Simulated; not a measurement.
# WF6, a composed functional: a self-consistent calculation at fixed positions

Program: an electronic-structure code (development build), plane waves with its own PAW datasets. The cell is a known structure type with other elements put in, at an estimated volume. It was generated, and needn't be a real material.

## Input

Lengths are in Å, energies in eV and positions fractional. Keys for the starting density, mixing and convergence are left out.

```yaml
crystal:
  lattice:
    - [2.385691, 4.132137, 0.0]
    - [-2.385691, 4.132137, 0.0]
    - [-2.385691, 1.377376, 4.35757]
  atoms:
    - { symbol: W, position: [0.0, 0.0, 0.0] }
    - { symbol: F, position: [0.375, 0.84, 0.24] }
    - { symbol: F, position: [0.785, 0.135, 0.24] }
    - { symbol: F, position: [0.08, 0.545, 0.24] }
    - { symbol: F, position: [0.625, 0.16, 0.76] }
    - { symbol: F, position: [0.215, 0.865, 0.76] }
    - { symbol: F, position: [0.92, 0.455, 0.76] }
kpoints:
  mp_grid: { grid: [3, 3, 3], shift: [0, 0, 0] }
magnetization:
  spin_polarized: false
scf:
  occupations: { method: fermi_dirac }
hamiltonian:
  pseudopotentials: { kind: paw }
  xc:
    exchange: hjs_pbesol
    correlation: pbesol
    exx: { coeff: 0.215, omega: 0.224 }
basis:
  ecutwfc: 420
```

## Result

The hybrid ran on the mesh above. Its free energy and density were then corrected to a 5×5×4 mesh, by adding the change that a PBEsol run showed between the two meshes.

- Free energy: -15100.6849 eV per cell, -2157.2407 eV per atom (its zero depends on the PAW datasets)
- Valence electrons: 56
- k-points at the start of the run: 6
- Spin: not polarised

Electrons near each atom are the smooth valence density's integral over a sphere (radii in Å: W 1.40, F 0.96). The spheres may overlap, only waves up to 11 Å⁻¹ are summed, and the values aren't ionic charges.

| Atom | Electrons |
|---|---|
| W 1 | 15.47 |
| F 2 | 6.85 |
| F 3 | 6.85 |
| F 4 | 6.85 |
| F 5 | 6.85 |
| F 6 | 6.85 |
| F 7 | 6.85 |

Long-wave Fourier components of the smooth valence density, as its integral over the cell times exp(-iG·r), in electrons:

| h k l | d, Å | Re | Im |
|---|---|---|---|
| 0 0 1 | 4.358 | 11.8 | 0.00 |
| 0 1 1 | 3.940 | 13.6 | 0.00 |
| 1 0 0 | 3.940 | 13.6 | 0.00 |
| 1 1 0 | 3.940 | 13.6 | 0.00 |
| 0 1 0 | 3.493 | 10.9 | 0.00 |
| 1 0 -1 | 3.493 | 10.9 | 0.00 |
| 1 1 1 | 3.493 | 10.9 | 0.00 |
| 0 1 2 | 2.563 | 3.97 | 0.00 |
| 1 0 1 | 2.563 | 3.97 | 0.00 |
| 1 1 -1 | 2.563 | 3.97 | 0.00 |
| 1 -1 -1 | 2.386 | -7.85 | 0.00 |
| 1 2 1 | 2.386 | -7.85 | 0.00 |
| 2 1 0 | 2.386 | -7.85 | 0.00 |
| 1 1 2 | 2.209 | 1.50 | 0.00 |

This state isn't known to be the ground state.
